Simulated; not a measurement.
# LuCu5, ωPBEh: a self-consistent calculation at fixed positions

Program: an electronic-structure code (development build), plane waves with its own PAW datasets. The cell matches entry 1524585 of the Crystallography Open Database, at 1.000 times its volume per atom.

## Input

Lengths are in Å, energies in eV and positions fractional. Keys for the starting density, mixing and convergence are left out.

```yaml
crystal:
  lattice:
    - [0.0, 3.485215, 3.485215]
    - [3.485215, 0.0, 3.485215]
    - [3.485215, 3.485215, 0.0]
  atoms:
    - { symbol: Lu, position: [0.0, 0.0, 0.0], spin: 0.0 }
    - { symbol: Cu, position: [0.625, 0.625, 0.625], spin: 1.0 }
    - { symbol: Cu, position: [0.125, 0.625, 0.625], spin: 1.0 }
    - { symbol: Cu, position: [0.625, 0.625, 0.125], spin: 1.0 }
    - { symbol: Cu, position: [0.625, 0.125, 0.625], spin: 1.0 }
    - { symbol: Cu, position: [0.25, 0.25, 0.25], spin: 1.0 }
kpoints:
  mp_grid: { grid: [3, 3, 3], shift: [0, 0, 0] }
magnetization:
  spin_polarized: true
scf:
  occupations: { method: fermi_dirac, width: 0.0472 }
hamiltonian:
  pseudopotentials: { kind: paw }
  xc: wpbeh
basis:
  ecutwfc: 420
```

## Result

The hybrid ran on the mesh above. Its free energy and density were then corrected to a 5×5×5 mesh, by adding the change that a PBE run showed between the two meshes.

- Free energy: -47846.5330 eV per cell, -7974.4222 eV per atom (its zero depends on the PAW datasets)
- Valence electrons: 120
- k-points at the start of the run: 4
- Spin: collinear
- Total spin moment of the cell: about 0.7 μB

Electrons near each atom are the smooth valence density's integral over a sphere (radii in Å: Lu 1.40, Cu 1.40). The spheres may overlap, only waves up to 11 Å⁻¹ are summed, and the values aren't ionic charges. The spin moments are the program's own, from other spheres that don't overlap.

| Atom | Electrons | Spin moment, μB |
|---|---|---|
| Lu 1 | 22.71 | 0.21 |
| Cu 2 | 18.87 | 0.17 |
| Cu 3 | 18.87 | 0.17 |
| Cu 4 | 18.87 | 0.17 |
| Cu 5 | 18.87 | 0.17 |
| Cu 6 | 18.26 | 0.14 |

Long-wave Fourier components of the smooth valence density, as its integral over the cell times exp(-iG·r), in electrons:

| h k l | d, Å | Re | Im |
|---|---|---|---|
| 0 1 0 | 4.024 | -3.24 | 6.74 |
| 1 0 0 | 4.024 | -3.24 | 6.74 |
| 1 1 1 | 4.024 | -3.24 | -6.74 |
| 0 0 1 | 4.024 | -3.24 | 6.74 |
| 1 1 0 | 3.485 | 2.99 | 0.00 |
| 0 1 1 | 3.485 | 2.99 | 0.00 |
| 1 0 1 | 3.485 | 2.99 | 0.00 |
| 1 2 1 | 2.464 | 28.2 | 0.00 |
| 1 -1 0 | 2.464 | 28.2 | 0.00 |
| 2 1 1 | 2.464 | 28.2 | 0.00 |
| 0 1 -1 | 2.464 | 28.2 | 0.00 |
| 1 0 -1 | 2.464 | 28.2 | 0.00 |
| 1 1 2 | 2.464 | 28.2 | 0.00 |
| 0 2 1 | 2.102 | 29.9 | 28.6 |

This state isn't known to be the ground state.
